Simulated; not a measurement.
# GaSb, r2SCAN: a self-consistent calculation at fixed positions

Program: an electronic-structure code (development build), plane waves with its own PAW datasets. The cell is a known structure type with other elements put in, at an estimated volume. It was generated, and needn't be a real material.

## Input

Lengths are in Å, energies in eV and positions fractional. Keys for the starting density, mixing and convergence are left out.

```yaml
crystal:
  lattice:
    - [0.0, 3.039293, 3.039293]
    - [3.039293, 0.0, 3.039293]
    - [3.039293, 3.039293, 0.0]
  atoms:
    - { symbol: Ga, position: [0.0, 0.0, 0.0] }
    - { symbol: Sb, position: [0.25, 0.25, 0.25] }
kpoints:
  mp_grid: { grid: [5, 5, 5], shift: [0.0, 0.0, 0.0] }
magnetization:
  spin_polarized: false
scf:
  occupations: { method: fermi_dirac, width: 0.0233 }
  lower_state_search: "off"
hamiltonian:
  pseudopotentials: { kind: paw }
  xc: r2scan
basis:
  ecutwfc: 500
```

## Result

- Free energy: -10289.7929 eV per cell, -5144.8964 eV per atom (its zero depends on the PAW datasets)
- Energy extrapolated to zero smearing: -10289.7929 eV per cell
- Valence electrons: 28
- k-points at the start of the run: 10
- Spin: not polarised

Electrons near each atom are the smooth valence density's integral over a sphere (radii in Å: Ga 1.40, Sb 1.40). The spheres may overlap, only waves up to 11 Å⁻¹ are summed, and the values aren't ionic charges.

| Atom | Electrons |
|---|---|
| Ga 1 | 12.09 |
| Sb 2 | 13.29 |

Long-wave Fourier components of the smooth valence density, as its integral over the cell times exp(-iG·r), in electrons:

| h k l | d, Å | Re | Im |
|---|---|---|---|
| 0 0 1 | 3.510 | 9.83 | -10.0 |
| 0 1 0 | 3.510 | 9.83 | -10.0 |
| 1 0 0 | 3.510 | 9.83 | -10.0 |
| 1 1 1 | 3.510 | 9.83 | 10.0 |
| 0 1 1 | 3.039 | 0.14 | 0.00 |
| 1 0 1 | 3.039 | 0.14 | 0.00 |
| 1 1 0 | 3.039 | 0.14 | 0.00 |
| 0 1 -1 | 2.149 | 13.7 | 0.00 |
| 1 0 -1 | 2.149 | 13.7 | 0.00 |
| 1 1 2 | 2.149 | 13.7 | 0.00 |
| 1 2 1 | 2.149 | 13.7 | 0.00 |
| 1 -1 0 | 2.149 | 13.7 | 0.00 |
| 2 1 1 | 2.149 | 13.7 | 0.00 |
| 1 1 -1 | 1.833 | 6.40 | -5.17 |

This state isn't known to be the ground state.
